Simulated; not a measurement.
# CdIn2Te4, a composed functional: a self-consistent calculation at fixed positions

Program: an electronic-structure code (development build), plane waves with its own PAW datasets. The cell is strained, with displaced atoms. It was generated, and needn't be a real material.

## Input

Lengths are in Å, energies in eV and positions fractional. Keys for the starting density, mixing and convergence are left out.

```yaml
crystal:
  lattice:
    - [0.013139, 6.345481, -0.106897]
    - [6.307672, 0.013139, -0.006474]
    - [3.166875, 3.286129, -6.231067]
  atoms:
    - { symbol: Cd, position: [0.000193, 0.01137, 0.986159] }
    - { symbol: In, position: [0.469981, 0.494048, 0.014547] }
    - { symbol: In, position: [0.755478, 0.236246, 0.525466] }
    - { symbol: Te, position: [0.406664, 0.394819, 0.739093] }
    - { symbol: Te, position: [0.611829, 0.091007, 0.258567] }
    - { symbol: Te, position: [0.916318, 0.887363, 0.721221] }
    - { symbol: Te, position: [0.108312, 0.632344, 0.271161] }
kpoints:
  mp_grid: { grid: [2, 2, 2], shift: [0, 0, 0] }
magnetization:
  spin_polarized: false
scf:
  occupations: { method: fermi_dirac, width: 0.0238 }
hamiltonian:
  pseudopotentials: { kind: paw }
  xc: { preset: r2scan0, exx: 0.117 }
basis:
  ecutwfc: 500
```

## Result

The hybrid ran on the mesh above. Its free energy and density were then corrected to a 3×3×3 mesh, by adding the change that an r2SCAN run showed between the two meshes.

- Free energy: -47473.6320 eV per cell, -6781.9474 eV per atom (its zero depends on the PAW datasets)
- Valence electrons: 110
- k-points at the start of the run: 8
- Spin: not polarised

Electrons near each atom are the smooth valence density's integral over a sphere (radii in Å: Cd 1.40, In 1.40, Te 1.40). The spheres may overlap, only waves up to 11 Å⁻¹ are summed, and the values aren't ionic charges.

| Atom | Electrons |
|---|---|
| Cd 1 | 18.80 |
| In 2 | 11.43 |
| In 3 | 11.57 |
| Te 4 | 14.27 |
| Te 5 | 14.14 |
| Te 6 | 14.20 |
| Te 7 | 14.20 |

Long-wave Fourier components of the smooth valence density, as its integral over the cell times exp(-iG·r), in electrons:

| h k l | d, Å | Re | Im |
|---|---|---|---|
| 0 0 1 | 6.172 | 11.9 | 2.15 |
| 1 0 1 | 5.721 | 3.62 | -9.92 |
| 0 1 1 | 5.621 | 9.28 | 6.69 |
| 0 1 0 | 5.612 | 9.54 | -9.16 |
| 1 0 0 | 5.565 | 7.95 | 8.19 |
| 1 1 1 | 4.482 | 16.4 | 9.66 |
| 1 -1 0 | 4.463 | 16.2 | 0.44 |
| 1 1 2 | 3.671 | 30.3 | -43.8 |
| 1 -1 1 | 3.656 | 33.9 | 44.1 |
| 1 1 0 | 3.583 | 35.1 | 42.9 |
| 1 -1 -1 | 3.578 | 28.7 | -39.9 |
| 1 0 2 | 3.507 | 11.4 | 10.0 |
| 0 1 2 | 3.449 | 3.28 | -9.77 |
| 0 1 -1 | 3.443 | 1.95 | 5.30 |

This state isn't known to be the ground state.
